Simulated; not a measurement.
# La6P8, a composed functional: a self-consistent calculation at fixed positions

Program: an electronic-structure code (development build), plane waves with its own PAW datasets. The cell is a known structure type with other elements put in, then strained and with its atoms displaced. It was generated, and needn't be a real material.

## Input

Lengths are in Å, energies in eV and positions fractional. Keys for the starting density, mixing and convergence are left out.

```yaml
crystal:
  lattice:
    - [-6.748268, -0.007435, 2.744544]
    - [-0.005651, -0.008991, 5.47525]
    - [0.000748, 8.222671, 2.724239]
  atoms:
    - { symbol: La, position: [0.505226, 0.170853, 0.167966] }
    - { symbol: La, position: [0.495032, 0.846944, 0.8277] }
    - { symbol: La, position: [0.008652, 0.859667, 0.654971] }
    - { symbol: La, position: [0.994649, 0.596114, 0.333176] }
    - { symbol: P, position: [0.884182, 0.808807, 0.999945] }
    - { symbol: P, position: [0.171598, 0.697307, 0.004001] }
    - { symbol: P, position: [0.667436, 0.907016, 0.52562] }
    - { symbol: P, position: [0.364943, 0.081921, 0.494543] }
    - { symbol: P, position: [0.318201, 0.438445, 0.859304] }
    - { symbol: P, position: [0.664785, 0.608678, 0.161717] }
    - { symbol: P, position: [0.177401, 0.990624, 0.329403] }
    - { symbol: P, position: [0.802188, 0.542286, 0.645865] }
    - { symbol: La, position: [0.980912, 0.245721, 0.99412] }
    - { symbol: La, position: [0.489754, 0.497876, 0.493042] }
kpoints:
  mp_grid: { grid: [3, 4, 3], shift: [0.0, 0.5, 0.5] }
magnetization:
  spin_polarized: false
scf:
  occupations: { method: fermi_dirac, width: 0.0594 }
  lower_state_search: "off"
hamiltonian:
  pseudopotentials: { kind: paw }
  xc: { exchange: { rpw86: 0.69, b88: 0.31 }, correlation: lda }
basis:
  ecutwfc: 420
```

## Result

- Free energy: -44426.6175 eV per cell, -3173.3298 eV per atom (its zero depends on the PAW datasets)
- Energy extrapolated to zero smearing: -44426.5597 eV per cell
- Valence electrons: 106
- k-points at the start of the run: 18
- Spin: not polarised

Electrons near each atom are the smooth valence density's integral over a sphere (radii in Å: La 1.40, P 1.39). The spheres may overlap, only waves up to 11 Å⁻¹ are summed, and the values aren't ionic charges.

| Atom | Electrons |
|---|---|
| La 1 | 8.40 |
| La 2 | 8.42 |
| La 3 | 8.45 |
| La 4 | 8.41 |
| P 5 | 5.33 |
| P 6 | 5.45 |
| P 7 | 5.72 |
| P 8 | 5.18 |
| P 9 | 5.02 |
| P 10 | 4.81 |
| P 11 | 4.79 |
| P 12 | 5.36 |
| La 13 | 8.42 |
| La 14 | 8.43 |

Long-wave Fourier components of the smooth valence density, as its integral over the cell times exp(-iG·r), in electrons:

| h k l | d, Å | Re | Im |
|---|---|---|---|
| 0 0 1 | 8.227 | -0.54 | -0.66 |
| 1 0 0 | 6.745 | -0.48 | -0.09 |
| 1 0 -1 | 5.218 | 5.09 | -0.54 |
| 1 0 1 | 5.214 | 4.78 | -0.77 |
| 1 1 0 | 4.856 | -5.91 | 3.23 |
| 0 1 0 | 4.849 | -0.63 | 10.8 |
| 1 1 1 | 4.847 | 2.23 | 2.02 |
| 0 1 1 | 4.841 | -6.93 | -2.32 |
| 0 0 2 | 4.114 | 7.63 | -0.63 |
| 1 1 -1 | 3.732 | -4.13 | -6.59 |
| 0 1 -1 | 3.728 | 9.25 | -8.36 |
| 1 1 2 | 3.720 | 11.1 | -4.42 |
| 0 1 2 | 3.718 | -4.66 | -8.24 |
| 1 0 -2 | 3.513 | -7.54 | -0.24 |

This state isn't known to be the ground state.
